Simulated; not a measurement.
# Ti8C4S4, PBE: a self-consistent calculation at fixed positions

Program: an electronic-structure code (development build), plane waves with its own PAW datasets. The cell is a slab in vacuum. It was generated, and needn't be a real material.

## Input

Lengths are in Å, energies in eV and positions fractional. Keys for the starting density, mixing and convergence are left out.

```yaml
crystal:
  lattice:
    - [5.462838, 0.0, 0.0]
    - [2.738984, -11.228689, 0.0]
    - [0.0, 0.0, 20.06836668]
  atoms:
    - { symbol: Ti, position: [0.361733, 0.900449, 0.42355216] }
    - { symbol: Ti, position: [0.806776, 0.927542, 0.49539736] }
    - { symbol: Ti, position: [0.928321, 0.408033, 0.45875153] }
    - { symbol: Ti, position: [0.40859, 0.418346, 0.53739738] }
    - { symbol: Ti, position: [0.466926, 0.608686, 0.45366215] }
    - { symbol: Ti, position: [0.981729, 0.643384, 0.53414017] }
    - { symbol: Ti, position: [0.095586, 0.130043, 0.49563385] }
    - { symbol: Ti, position: [0.601331, 0.152718, 0.56846785] }
    - { symbol: C, position: [0.457393, 0.044483, 0.50031531] }
    - { symbol: C, position: [0.934608, 0.024953, 0.57644784] }
    - { symbol: C, position: [0.190872, 0.515549, 0.45569638] }
    - { symbol: C, position: [0.716064, 0.523745, 0.52337441] }
    - { symbol: S, position: [0.76517, 0.749247, 0.43670648] }
    - { symbol: S, position: [0.268874, 0.756886, 0.51474237] }
    - { symbol: S, position: [0.666547, 0.264058, 0.47862996] }
    - { symbol: S, position: [0.140884, 0.282414, 0.55506939] }
kpoints:
  mp_grid: { grid: [4, 2, 1], shift: [0.0, 0.0, 0.0] }
magnetization:
  spin_polarized: false
scf:
  occupations: { method: fermi_dirac }
  lower_state_search: "off"
hamiltonian:
  pseudopotentials: { kind: paw }
  xc: pbe
efield:
  axis: 3
  dipole_correction: true
basis:
  ecutwfc: 420
```

## Result

- Free energy: -24606.7243 eV per cell, -1537.9203 eV per atom (its zero depends on the PAW datasets)
- Energy extrapolated to zero smearing: -24606.3924 eV per cell
- Valence electrons: 136
- k-points at the start of the run: 6
- Spin: not polarised

Electrons near each atom are the smooth valence density's integral over a sphere (radii in Å: Ti 1.40, C 1.06, S 1.32). The spheres may overlap, only waves up to 11 Å⁻¹ are summed, and the values aren't ionic charges.

| Atom | Electrons |
|---|---|
| Ti 1 | 10.65 |
| Ti 2 | 10.98 |
| Ti 3 | 11.11 |
| Ti 4 | 11.05 |
| Ti 5 | 11.40 |
| Ti 6 | 10.96 |
| Ti 7 | 11.24 |
| Ti 8 | 11.14 |
| C 9 | 3.73 |
| C 10 | 3.48 |
| C 11 | 3.70 |
| C 12 | 3.72 |
| S 13 | 5.43 |
| S 14 | 5.54 |
| S 15 | 5.56 |
| S 16 | 5.55 |

Long-wave Fourier components of the smooth valence density, as the integral over the cell of the density times exp(-iG·r), in electrons:

| h k l | d, Å | Re | Im |
|---|---|---|---|
| 0 0 1 | 20.068 | -129 | -1.52 |
| 0 1 0 | 11.229 | -3.02 | -2.26 |
| 0 0 2 | 10.034 | 109 | 2.58 |
| 0 1 1 | 9.799 | 13.4 | 3.56 |
| 0 1 -1 | 9.799 | -6.00 | 1.08 |
| 0 1 2 | 7.482 | -21.9 | -4.63 |
| 0 1 -2 | 7.482 | 11.4 | -0.24 |
| 0 0 3 | 6.689 | -80.9 | -2.93 |
| 0 1 3 | 5.747 | 25.9 | 5.13 |
| 0 1 -3 | 5.747 | -12.5 | -0.18 |
| 0 2 0 | 5.614 | 9.19 | -5.48 |
| 0 2 1 | 5.407 | -1.52 | 3.40 |
| 0 2 -1 | 5.407 | -16.4 | 7.63 |
| 1 1 0 | 5.309 | 0.70 | 3.22 |

This state isn't known to be the ground state.
